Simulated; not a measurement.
# Sb2V2O8, a composed functional: a self-consistent calculation at fixed positions

Program: an electronic-structure code (development build), plane waves with its own PAW datasets. The cell is a known structure type with other elements put in, at an estimated volume. It was generated, and needn't be a real material.

## Input

Lengths are in Å, energies in eV and positions fractional. Keys for the starting density, mixing and convergence are left out.

```yaml
crystal:
  lattice:
    - [-3.46264398, 3.46264398, 3.12429662]
    - [3.46264398, -3.46264398, 3.12429662]
    - [3.46264398, 3.46264398, -3.12429662]
  atoms:
    - { symbol: Sb, position: [0.375, 0.625, 0.75] }
    - { symbol: Sb, position: [0.625, 0.375, 0.25] }
    - { symbol: V, position: [0.875, 0.125, 0.75] }
    - { symbol: V, position: [0.125, 0.875, 0.25] }
    - { symbol: O, position: [0.2629, 0.1965, 0.0664] }
    - { symbol: O, position: [0.1965, 0.6301, 0.9336] }
    - { symbol: O, position: [0.6301, 0.1965, 0.4336] }
    - { symbol: O, position: [0.1965, 0.2629, 0.5664] }
    - { symbol: O, position: [0.7371, 0.8035, 0.9336] }
    - { symbol: O, position: [0.8035, 0.7371, 0.4336] }
    - { symbol: O, position: [0.3699, 0.8035, 0.5664] }
    - { symbol: O, position: [0.8035, 0.3699, 0.0664] }
kpoints:
  mp_grid: { grid: [4, 4, 4], shift: [0.0, 0.0, 0.0] }
magnetization:
  spin_polarized: false
scf:
  occupations: { method: fermi_dirac }
  lower_state_search: "off"
hamiltonian:
  pseudopotentials: { kind: paw }
  xc: { exchange: rpbe, correlation: pbe }
basis:
  ecutwfc: 420
```

## Result

- Free energy: -23359.5929 eV per cell, -1946.6327 eV per atom (its zero depends on the PAW datasets)
- Energy extrapolated to zero smearing: -23359.2863 eV per cell
- Valence electrons: 104
- k-points at the start of the run: 13
- Spin: not polarised

Electrons near each atom are the smooth valence density's integral over a sphere (radii in Å: Sb 1.40, V 1.40, O 0.95). The spheres may overlap, only waves up to 11 Å⁻¹ are summed, and the values aren't ionic charges.

| Atom | Electrons |
|---|---|
| Sb 1 | 16.22 |
| Sb 2 | 16.22 |
| V 3 | 11.64 |
| V 4 | 11.64 |
| O 5 | 5.90 |
| O 6 | 5.90 |
| O 7 | 5.90 |
| O 8 | 5.90 |
| O 9 | 5.90 |
| O 10 | 5.90 |
| O 11 | 5.90 |
| O 12 | 5.90 |

Long-wave Fourier components of the smooth valence density, as the integral over the cell of the density times exp(-iG·r), in electrons:

| h k l | d, Å | Re | Im |
|---|---|---|---|
| 0 1 0 | 4.639 | -2.60 | 0.00 |
| 0 1 -1 | 4.639 | 2.60 | 0.00 |
| 1 0 0 | 4.639 | -2.60 | 0.00 |
| 1 0 -1 | 4.639 | -2.60 | 0.00 |
| 1 -1 1 | 3.463 | -43.5 | 0.00 |
| 1 -1 -1 | 3.463 | 43.5 | 0.00 |
| 2 -1 -1 | 2.775 | -11.1 | 0.00 |
| 0 1 1 | 2.775 | -11.1 | 0.00 |
| 0 1 -2 | 2.775 | 11.1 | 0.00 |
| 1 0 1 | 2.775 | 11.1 | 0.00 |
| 1 0 -2 | 2.775 | 11.1 | 0.00 |
| 1 -2 0 | 2.775 | 11.1 | 0.00 |
| 1 -2 1 | 2.775 | 11.1 | 0.00 |
| 2 -1 0 | 2.775 | 11.1 | 0.00 |

This state isn't known to be the ground state.
